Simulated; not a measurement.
# BaAs2Y2, PBE: a self-consistent calculation at fixed positions

Program: an electronic-structure code (development build), plane waves with its own PAW datasets. The cell is a known structure type with other elements put in, at an estimated volume. It was generated, and needn't be a real material.

## Input

Lengths are in Å, energies in eV and positions fractional. Keys for the starting density, mixing and convergence are left out.

```yaml
crystal:
  lattice:
    - [0.0, 4.28383, 0.0]
    - [4.28383, 0.0, 0.0]
    - [2.141915, 2.141915, -7.040579]
  atoms:
    - { symbol: Ba, position: [0.0, 0.0, 0.0] }
    - { symbol: As, position: [0.3542, 0.3542, 0.2916] }
    - { symbol: As, position: [0.6458, 0.6458, 0.7084] }
    - { symbol: "Y", position: [0.75, 0.25, 0.5] }
    - { symbol: "Y", position: [0.25, 0.75, 0.5] }
kpoints:
  mp_grid: { grid: [5, 5, 3], shift: [0.5, 0.5, 0.0] }
magnetization:
  spin_polarized: false
scf:
  occupations: { method: fermi_dirac }
  lower_state_search: "off"
hamiltonian:
  pseudopotentials: { kind: paw }
  xc: pbe
basis:
  ecutwfc: 420
```

## Result

- Free energy: -23361.7172 eV per cell, -4672.3434 eV per atom (its zero depends on the PAW datasets)
- Energy extrapolated to zero smearing: -23361.6492 eV per cell
- Valence electrons: 62
- k-points at the start of the run: 24
- Spin: not polarised

Electrons near each atom are the smooth valence density's integral over a sphere (radii in Å: Ba 1.40, As 1.40, Y 1.40). The spheres may overlap, only waves up to 11 Å⁻¹ are summed, and the values aren't ionic charges.

| Atom | Electrons |
|---|---|
| Ba 1 | 7.36 |
| As 2 | 14.51 |
| As 3 | 14.51 |
| Y 4 | 9.42 |
| Y 5 | 9.42 |

Long-wave Fourier components of the smooth valence density, as its integral over the cell times exp(-iG·r), in electrons:

| h k l | d, Å | Re | Im |
|---|---|---|---|
| 0 0 1 | 7.041 | -18.1 | 0.00 |
| 0 1 0 | 4.098 | -9.31 | 0.00 |
| 0 1 1 | 4.098 | -9.31 | 0.00 |
| 1 0 0 | 4.098 | -9.31 | 0.00 |
| 1 0 1 | 4.098 | -9.31 | 0.00 |
| 0 0 2 | 3.520 | -2.48 | 0.00 |
| 0 1 2 | 3.164 | 23.1 | 0.00 |
| 0 1 -1 | 3.164 | 23.1 | 0.00 |
| 1 0 2 | 3.164 | 23.1 | 0.00 |
| 1 0 -1 | 3.164 | 23.1 | 0.00 |
| 1 1 1 | 3.029 | 13.3 | 0.00 |
| 1 -1 0 | 3.029 | 13.3 | 0.00 |
| 1 1 0 | 2.783 | 7.66 | 0.00 |
| 1 1 2 | 2.783 | 7.66 | 0.00 |

This state isn't known to be the ground state.
